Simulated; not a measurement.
# Ru2Be6, r2SCAN0: a self-consistent calculation at fixed positions

Program: an electronic-structure code (development build), plane waves with its own PAW datasets. The cell is a known structure type with other elements put in, then strained and with its atoms displaced. It was generated, and needn't be a real material.

## Input

Lengths are in Å, energies in eV and positions fractional. Keys for the starting density, mixing and convergence are left out.

```yaml
crystal:
  lattice:
    - [4.264185, 0.089863, -0.109693]
    - [0.089863, 4.306066, 0.084021]
    - [-0.109693, 0.084021, 4.215257]
  atoms:
    - { symbol: Ru, position: [0.000714, 0.015648, 0.021854] }
    - { symbol: Ru, position: [0.507948, 0.49973, 0.5004] }
    - { symbol: Be, position: [0.256334, 0.971331, 0.519792] }
    - { symbol: Be, position: [0.498181, 0.754296, 0.024274] }
    - { symbol: Be, position: [0.778937, 0.995227, 0.523205] }
    - { symbol: Be, position: [0.491083, 0.252695, 0.043479] }
    - { symbol: Be, position: [0.991103, 0.511269, 0.731468] }
    - { symbol: Be, position: [0.013828, 0.502952, 0.258187] }
kpoints:
  mp_grid: { grid: [3, 3, 3], shift: [0, 0, 0] }
magnetization:
  spin_polarized: false
scf:
  occupations: { method: fermi_dirac }
hamiltonian:
  pseudopotentials: { kind: paw }
  xc: r2scan0
basis:
  ecutwfc: 500
```

## Result

The hybrid ran on the mesh above. Its free energy and density were then corrected to a 4×4×4 mesh, by adding the change that an r2SCAN run showed between the two meshes.

- Free energy: -12338.0665 eV per cell, -1542.2583 eV per atom (its zero depends on the PAW datasets)
- Valence electrons: 44
- k-points at the start of the run: 14
- Spin: not polarised

Electrons near each atom are the smooth valence density's integral over a sphere (radii in Å: Ru 1.40, Be 1.31). The spheres may overlap, only waves up to 11 Å⁻¹ are summed, and the values aren't ionic charges.

| Atom | Electrons |
|---|---|
| Ru 1 | 15.63 |
| Ru 2 | 15.67 |
| Be 3 | 2.37 |
| Be 4 | 2.31 |
| Be 5 | 2.38 |
| Be 6 | 2.34 |
| Be 7 | 2.34 |
| Be 8 | 2.38 |

Long-wave Fourier components of the smooth valence density, as its integral over the cell times exp(-iG·r), in electrons:

| h k l | d, Å | Re | Im |
|---|---|---|---|
| 0 1 0 | 4.301 | -0.07 | -0.86 |
| 1 0 0 | 4.257 | 0.21 | 0.42 |
| 0 0 1 | 4.208 | -0.38 | -1.84 |
| 1 1 0 | 3.093 | 18.9 | -1.48 |
| 1 0 -1 | 3.075 | 18.5 | 0.46 |
| 0 1 1 | 3.072 | 18.4 | -2.27 |
| 1 -1 0 | 2.962 | 18.1 | 0.39 |
| 0 1 -1 | 2.948 | 18.3 | 0.07 |
| 1 0 1 | 2.917 | 17.5 | -1.58 |
| 1 1 -1 | 2.503 | -0.13 | 0.65 |
| 1 -1 -1 | 2.500 | -0.15 | 2.23 |
| 1 1 1 | 2.482 | -0.22 | -1.50 |
| 1 -1 1 | 2.351 | 0.07 | 0.03 |
| 0 2 0 | 2.150 | 12.9 | -1.17 |

This state isn't known to be the ground state.
